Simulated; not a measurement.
# BeCa4As2, PBE: a self-consistent calculation at fixed positions

Program: an electronic-structure code (development build), plane waves with its own PAW datasets. The cell is a known structure type with other elements put in, then strained and with its atoms displaced. It was generated, and needn't be a real material.

## Input

Lengths are in Å, energies in eV and positions fractional. Keys for the starting density, mixing and convergence are left out.

```yaml
crystal:
  lattice:
    - [2.687227, 4.561438, 0.032219]
    - [-2.667597, 4.550105, 0.003533]
    - [0.036884, -3.005928, 7.953553]
  atoms:
    - { symbol: Be, position: [0.015532, 0.976141, 0.005515] }
    - { symbol: Ca, position: [0.373046, 0.380998, 0.149611] }
    - { symbol: Ca, position: [0.609151, 0.633176, 0.867696] }
    - { symbol: As, position: [0.100187, 0.09269, 0.243295] }
    - { symbol: As, position: [0.892732, 0.911946, 0.742486] }
    - { symbol: Ca, position: [0.192824, 0.221308, 0.615491] }
    - { symbol: Ca, position: [0.793138, 0.757408, 0.369619] }
kpoints:
  mp_grid: { grid: [4, 4, 3], shift: [0.0, 0.0, 0.5] }
magnetization:
  spin_polarized: false
scf:
  occupations: { method: gaussian, width: 0.0484 }
  lower_state_search: "off"
hamiltonian:
  pseudopotentials: { kind: paw }
  xc: pbe
basis:
  ecutwfc: 420
```

## Result

- Free energy: -17075.2901 eV per cell, -2439.3272 eV per atom (its zero depends on the PAW datasets)
- Energy extrapolated to zero smearing: -17075.2874 eV per cell
- Valence electrons: 72
- k-points at the start of the run: 26
- Spin: not polarised

Electrons near each atom are the smooth valence density's integral over a sphere (radii in Å: Be 1.31, Ca 1.40, As 1.40). The spheres may overlap, only waves up to 11 Å⁻¹ are summed, and the values aren't ionic charges.

| Atom | Electrons |
|---|---|
| Be 1 | 2.34 |
| Ca 2 | 8.42 |
| Ca 3 | 8.39 |
| As 4 | 14.28 |
| As 5 | 14.13 |
| Ca 6 | 8.40 |
| Ca 7 | 8.43 |

Long-wave Fourier components of the smooth valence density, as its integral over the cell times exp(-iG·r), in electrons:

| h k l | d, Å | Re | Im |
|---|---|---|---|
| 0 0 1 | 7.965 | 0.14 | -1.28 |
| 1 0 0 | 4.552 | 14.7 | -0.09 |
| 0 1 0 | 4.520 | 13.4 | 0.45 |
| 1 1 -1 | 4.469 | 18.7 | -1.14 |
| 0 1 -1 | 4.307 | 4.70 | -0.76 |
| 1 0 -1 | 4.294 | 4.12 | -0.30 |
| 1 1 0 | 4.268 | -2.82 | -1.28 |
| 0 0 2 | 3.982 | -24.7 | -1.87 |
| 1 0 1 | 3.681 | -20.1 | -0.57 |
| 0 1 1 | 3.639 | -16.3 | 1.92 |
| 1 1 -2 | 3.609 | -14.5 | -0.66 |
| 0 1 -2 | 3.326 | 4.50 | 2.43 |
| 1 1 1 | 3.310 | 1.06 | 0.35 |
| 1 0 -2 | 3.302 | 4.54 | 2.16 |

This state isn't known to be the ground state.
